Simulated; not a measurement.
# Rb3Au3Sb2, a composed functional: a self-consistent calculation at fixed positions

Program: an electronic-structure code (development build), plane waves with its own PAW datasets. The cell is strained, with displaced atoms. It was generated, and needn't be a real material.

## Input

Lengths are in Å, energies in eV and positions fractional. Keys for the starting density, mixing and convergence are left out.

```yaml
crystal:
  lattice:
    - [3.146961, 5.51605, -0.079195]
    - [-3.141895, 5.513125, -0.000165]
    - [-3.232267, 1.785315, 7.190752]
  atoms:
    - { symbol: Rb, position: [0.497165, 0.999619, 0.49736] }
    - { symbol: Rb, position: [0.084448, 0.835622, 0.250323] }
    - { symbol: Rb, position: [0.911429, 0.155593, 0.758371] }
    - { symbol: Au, position: [0.506538, 0.512107, 0.994992] }
    - { symbol: Au, position: [0.999084, 0.505467, 0.999358] }
    - { symbol: Au, position: [0.498505, 0.990634, 0.995474] }
    - { symbol: Sb, position: [0.263624, 0.492481, 0.751251] }
    - { symbol: Sb, position: [0.766607, 0.492715, 0.260846] }
kpoints:
  mp_grid: { grid: [2, 2, 2], shift: [0, 0, 0] }
magnetization:
  spin_polarized: false
scf:
  occupations: { method: fermi_dirac, width: 0.0145 }
hamiltonian:
  pseudopotentials: { kind: paw }
  xc:
    exchange: pbe
    correlation: pbe
    exx: { coeff: 0.402, omega: 0.313 }
basis:
  ecutwfc: 420
```

## Result

The hybrid ran on the mesh above. Its free energy and density were then corrected to a 4×4×3 mesh, by adding the change that a PBE run showed between the two meshes.

- Free energy: -62262.4336 eV per cell, -7782.8042 eV per atom (its zero depends on the PAW datasets)
- Valence electrons: 114
- k-points at the start of the run: 8
- Spin: not polarised

Electrons near each atom are the smooth valence density's integral over a sphere (radii in Å: Rb 1.40, Au 1.40, Sb 1.40). The spheres may overlap, only waves up to 11 Å⁻¹ are summed, and the values aren't ionic charges.

| Atom | Electrons |
|---|---|
| Rb 1 | 7.45 |
| Rb 2 | 7.49 |
| Rb 3 | 7.49 |
| Au 4 | 17.97 |
| Au 5 | 17.93 |
| Au 6 | 18.00 |
| Sb 7 | 13.36 |
| Sb 8 | 13.35 |

Long-wave Fourier components of the smooth valence density, as its integral over the cell times exp(-iG·r), in electrons:

| h k l | d, Å | Re | Im |
|---|---|---|---|
| 0 0 1 | 7.162 | 44.2 | 1.00 |
| 1 1 0 | 5.360 | -11.2 | -2.16 |
| 0 1 1 | 5.311 | -10.6 | 2.50 |
| 1 0 0 | 5.259 | -11.1 | 0.61 |
| 1 0 -1 | 4.928 | -26.7 | 3.13 |
| 1 1 1 | 4.877 | -27.4 | -0.07 |
| 0 1 0 | 4.840 | -26.5 | 1.74 |
| 1 1 -1 | 3.876 | 8.02 | -2.70 |
| 0 1 2 | 3.857 | 7.21 | 1.88 |
| 1 0 1 | 3.776 | 6.99 | -2.81 |
| 0 0 2 | 3.581 | 14.9 | 4.01 |
| 1 0 -2 | 3.426 | -24.6 | 1.45 |
| 1 1 2 | 3.366 | -24.3 | -2.33 |
| 0 1 -1 | 3.353 | -24.6 | 1.93 |

This state isn't known to be the ground state.
